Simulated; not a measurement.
# Pb2Au4O8, a composed functional: a self-consistent calculation at fixed positions

Program: an electronic-structure code (development build), plane waves with its own PAW datasets. The cell is a known structure type with other elements put in, then strained and with its atoms displaced. It was generated, and needn't be a real material.

## Input

Lengths are in Å, energies in eV and positions fractional. Keys for the starting density, mixing and convergence are left out.

```yaml
crystal:
  lattice:
    - [6.435265, 0.12376, 0.030444]
    - [-2.862177, 6.266434, 0.093743]
    - [-1.889949, -1.639147, 5.118389]
  atoms:
    - { symbol: Pb, position: [0.728554, 0.869957, 0.162332] }
    - { symbol: Pb, position: [0.256188, 0.134955, 0.844416] }
    - { symbol: Au, position: [0.974523, 0.471341, 0.453633] }
    - { symbol: Au, position: [0.489891, 0.014868, 0.47829] }
    - { symbol: Au, position: [0.965863, 0.520015, 0.014159] }
    - { symbol: Au, position: [0.4745, 0.46196, 0.485545] }
    - { symbol: O, position: [0.601923, 0.29244, 0.33413] }
    - { symbol: O, position: [0.419672, 0.724102, 0.650447] }
    - { symbol: O, position: [0.36464, 0.535412, 0.139616] }
    - { symbol: O, position: [0.644642, 0.461899, 0.865512] }
    - { symbol: O, position: [0.143955, 0.846694, 0.16781] }
    - { symbol: O, position: [0.839553, 0.140177, 0.798175] }
    - { symbol: O, position: [0.111575, 0.273616, 0.471985] }
    - { symbol: O, position: [0.879752, 0.76571, 0.455593] }
kpoints:
  mp_grid: { grid: [4, 3, 4], shift: [0.0, 0.0, 0.0] }
magnetization:
  spin_polarized: false
scf:
  occupations: { method: tetrahedron }
  lower_state_search: "off"
hamiltonian:
  pseudopotentials: { kind: paw }
  xc: { exchange: r2scan, correlation: pbe }
basis:
  ecutwfc: 500
```

## Result

- Free energy: -81013.8977 eV per cell, -5786.7070 eV per atom (its zero depends on the PAW datasets)
- Valence electrons: 152
- k-points at the start of the run: 26
- Spin: not polarised

Electrons near each atom are the smooth valence density's integral over a sphere (radii in Å: Pb 1.40, Au 1.40, O 0.95). The spheres may overlap, only waves up to 11 Å⁻¹ are summed, and the values aren't ionic charges.

| Atom | Electrons |
|---|---|
| Pb 1 | 11.97 |
| Pb 2 | 11.72 |
| Au 3 | 18.05 |
| Au 4 | 17.81 |
| Au 5 | 18.20 |
| Au 6 | 18.11 |
| O 7 | 5.71 |
| O 8 | 5.48 |
| O 9 | 5.55 |
| O 10 | 5.78 |
| O 11 | 5.62 |
| O 12 | 5.48 |
| O 13 | 5.70 |
| O 14 | 5.63 |

Long-wave Fourier components of the smooth valence density, as its integral over the cell times exp(-iG·r), in electrons:

| h k l | d, Å | Re | Im |
|---|---|---|---|
| 0 1 0 | 6.064 | -23.5 | -6.11 |
| 1 -1 0 | 5.479 | -11.2 | -6.80 |
| 1 0 0 | 5.376 | -3.77 | 3.75 |
| 0 0 1 | 5.154 | -24.1 | -12.1 |
| 1 0 -1 | 4.858 | 15.6 | 6.34 |
| 0 1 -1 | 4.623 | -9.39 | 3.61 |
| 1 -1 -1 | 4.112 | 3.43 | -8.70 |
| 1 1 -1 | 3.536 | -13.9 | -9.17 |
| 1 -1 1 | 3.475 | 3.98 | 0.42 |
| 0 1 1 | 3.473 | 13.7 | 13.1 |
| 1 -2 0 | 3.402 | 7.06 | 4.01 |
| 1 1 0 | 3.328 | -21.4 | 0.11 |
| 1 0 1 | 3.129 | 24.7 | -0.22 |
| 2 -1 -1 | 3.092 | -21.5 | -10.8 |

This state isn't known to be the ground state.
